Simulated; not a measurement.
# HoI2, a composed functional: a self-consistent calculation at fixed positions

Program: an electronic-structure code (development build), plane waves with its own PAW datasets. The system is an isolated atom, molecule or cluster in a periodic box.

## Input

Lengths are in Å, energies in eV and positions fractional. Keys for the starting density, mixing and convergence are left out.

```yaml
crystal:
  lattice:
    - [14.300887, 0.0, 0.0]
    - [0.0, 14.300887, 0.0]
    - [0.0, 0.0, 14.300887]
  atoms:
    - { symbol: Ho, position: [0.5, 0.5, 0.5], spin: 4 }
    - { symbol: I, position: [0.689425627, 0.5, 0.631410339] }
    - { symbol: I, position: [0.310574373, 0.5, 0.631410339] }
kpoints:
  mp_grid: { grid: [1, 1, 1], shift: [0.0, 0.0, 0.0] }
magnetization:
  spin_polarized: true
scf:
  occupations: { method: gaussian, width: 0.0635 }
hamiltonian:
  pseudopotentials: { kind: paw }
  xc: { exchange: r2scan, correlation: pbe }
basis:
  ecutwfc: 500
```

## Result

- Free energy: -26386.6001 eV per cell, -8795.5334 eV per atom (its zero depends on the PAW datasets)
- Energy extrapolated to zero smearing: -26386.6001 eV per cell
- Valence electrons: 55
- k-points at the start of the run: 1 (the crystal's symmetry wasn't imposed)
- Spin: collinear
- Total spin moment of the cell: about 3.0 μB

Electrons near each atom are the smooth valence density's integral over a sphere (radii in Å: Ho 1.40, I 1.40). The spheres may overlap, only waves up to 11 Å⁻¹ are summed, and the values aren't ionic charges. The spin moments are the program's own, from other spheres that don't overlap.

| Atom | Electrons | Spin moment, μB |
|---|---|---|
| Ho 1 | 18.81 | 3.02 |
| I 2 | 15.06 | -0.01 |
| I 3 | 15.06 | -0.01 |

Long-wave Fourier components of the smooth valence density, as its integral over the cell times exp(-iG·r), in electrons:

| h k l | d, Å | Re | Im |
|---|---|---|---|
| 0 0 1 | 14.301 | -42.7 | 25.1 |
| 0 1 0 | 14.301 | -53.6 | 0.00 |
| 1 0 0 | 14.301 | -32.3 | 0.00 |
| 0 1 1 | 10.112 | 41.7 | -24.3 |
| 0 1 -1 | 10.112 | 41.7 | 24.3 |
| 1 0 1 | 10.112 | 27.6 | -9.23 |
| 1 0 -1 | 10.112 | 27.6 | 9.23 |
| 1 1 0 | 10.112 | 31.6 | 0.00 |
| 1 -1 0 | 10.112 | 31.6 | 0.00 |
| 1 1 1 | 8.257 | -27.0 | 8.94 |
| 1 1 -1 | 8.257 | -27.0 | -8.94 |
| 1 -1 1 | 8.257 | -27.0 | 8.94 |
| 1 -1 -1 | 8.257 | -27.0 | -8.94 |
| 0 0 2 | 7.150 | 16.2 | -31.3 |

This state isn't known to be the ground state.
